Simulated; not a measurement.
# NaS2Zr, r2SCAN0: a self-consistent calculation at fixed positions

Program: an electronic-structure code (development build), plane waves with its own PAW datasets. The cell is a known structure type with other elements put in, then strained and with its atoms displaced. It was generated, and needn't be a real material.

## Input

Lengths are in Å, energies in eV and positions fractional. Keys for the starting density, mixing and convergence are left out.

```yaml
crystal:
  lattice:
    - [3.473658, -0.049949, -0.076046]
    - [-1.780087, 3.015357, 0.075162]
    - [-1.891047, 1.100604, 6.793875]
  atoms:
    - { symbol: Na, position: [0.548732, 0.55603, 0.500254] }
    - { symbol: S, position: [0.29861, 0.743587, 0.828621] }
    - { symbol: S, position: [0.764196, 0.286763, 0.217001] }
    - { symbol: Zr, position: [0.960242, 0.005982, 0.007555] }
kpoints:
  mp_grid: { grid: [4, 4, 2], shift: [0, 0, 0] }
magnetization:
  spin_polarized: false
scf:
  occupations: { method: fermi_dirac }
hamiltonian:
  pseudopotentials: { kind: paw }
  xc: r2scan0
basis:
  ecutwfc: 500
```

## Result

The hybrid ran on the mesh above. Its free energy and density were then corrected to a 6×6×3 mesh, by adding the change that an r2SCAN run showed between the two meshes.

- Free energy: -7498.5028 eV per cell, -1874.6257 eV per atom (its zero depends on the PAW datasets)
- Valence electrons: 33
- k-points at the start of the run: 20
- Spin: not polarised

Electrons near each atom are the smooth valence density's integral over a sphere (radii in Å: Na 1.40, S 1.32, Zr 1.40). The spheres may overlap, only waves up to 11 Å⁻¹ are summed, and the values aren't ionic charges.

| Atom | Electrons |
|---|---|
| Na 1 | 8.32 |
| S 2 | 5.94 |
| S 3 | 5.73 |
| Zr 4 | 10.74 |

Long-wave Fourier components of the smooth valence density, as its integral over the cell times exp(-iG·r), in electrons:

| h k l | d, Å | Re | Im |
|---|---|---|---|
| 0 0 1 | 6.737 | 5.43 | -1.00 |
| 0 0 2 | 3.369 | 8.85 | 0.77 |
| 1 -1 -1 | 3.026 | -1.59 | 1.65 |
| 0 1 0 | 2.947 | -1.11 | 2.13 |
| 1 0 0 | 2.924 | -1.27 | 3.57 |
| 0 1 1 | 2.884 | 6.99 | -1.57 |
| 1 -1 0 | 2.872 | 7.12 | 2.45 |
| 1 0 -1 | 2.864 | 6.78 | -0.03 |
| 1 -1 -2 | 2.662 | 14.9 | 2.94 |
| 0 1 -1 | 2.547 | 14.0 | -1.90 |
| 1 0 1 | 2.531 | 13.7 | -2.06 |
| 0 1 2 | 2.430 | -2.96 | 2.21 |
| 1 0 -2 | 2.419 | -3.46 | 3.20 |
| 1 -1 1 | 2.374 | -3.53 | 1.21 |

This state isn't known to be the ground state.
